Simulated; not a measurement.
# PAl3, a composed functional: a self-consistent calculation at fixed positions

Program: an electronic-structure code (development build), plane waves with its own PAW datasets. The cell is a known structure type with other elements put in, then strained and with its atoms displaced. It was generated, and needn't be a real material.

## Input

Lengths are in Å, energies in eV and positions fractional. Keys for the starting density, mixing and convergence are left out.

```yaml
crystal:
  lattice:
    - [-0.010262, 3.90216, -0.006258]
    - [3.888266, -0.010262, -0.000641]
    - [1.939715, 1.952906, -4.338526]
  atoms:
    - { symbol: P, position: [0.502467, 0.507985, 0.991503] }
    - { symbol: Al, position: [0.989129, 0.005074, 0.001796] }
    - { symbol: Al, position: [0.760646, 0.260608, 0.492301] }
    - { symbol: Al, position: [0.262397, 0.76355, 0.496731] }
kpoints:
  mp_grid: { grid: [5, 5, 4], shift: [0.0, 0.5, 0.0] }
magnetization:
  spin_polarized: false
scf:
  occupations: { method: fermi_dirac, width: 0.0916 }
  lower_state_search: "off"
hamiltonian:
  pseudopotentials: { kind: paw }
  xc: { exchange: r2scan, correlation: pbesol }
basis:
  ecutwfc: 500
```

## Result

- Free energy: -2387.7764 eV per cell, -596.9441 eV per atom (its zero depends on the PAW datasets)
- Energy extrapolated to zero smearing: -2387.7510 eV per cell
- Valence electrons: 14
- k-points at the start of the run: 51
- Spin: not polarised

Electrons near each atom are the smooth valence density's integral over a sphere (radii in Å: P 1.39, Al 1.40). The spheres may overlap, only waves up to 11 Å⁻¹ are summed, and the values aren't ionic charges.

| Atom | Electrons |
|---|---|
| P 1 | 4.48 |
| Al 2 | 2.02 |
| Al 3 | 2.05 |
| Al 4 | 2.05 |

Long-wave Fourier components of the smooth valence density, as its integral over the cell times exp(-iG·r), in electrons:

| h k l | d, Å | Re | Im |
|---|---|---|---|
| 0 0 1 | 4.335 | 1.63 | 0.05 |
| 1 0 1 | 3.563 | -1.51 | -0.04 |
| 1 0 0 | 3.554 | -1.52 | 0.11 |
| 0 1 1 | 3.548 | -1.59 | -0.05 |
| 0 1 0 | 3.547 | -1.53 | 0.10 |
| 1 -1 0 | 2.762 | 1.27 | 0.09 |
| 1 1 1 | 2.747 | 1.29 | 0.07 |
| 1 -1 1 | 2.331 | 0.75 | 0.07 |
| 1 -1 -1 | 2.327 | 0.72 | -0.01 |
| 1 0 2 | 2.326 | -0.90 | -0.08 |
| 1 1 2 | 2.323 | 0.70 | 0.04 |
| 0 1 2 | 2.320 | -0.90 | -0.05 |
| 0 1 -1 | 2.319 | -0.90 | 0.09 |
| 1 0 -1 | 2.319 | -0.88 | 0.06 |

This state isn't known to be the ground state.
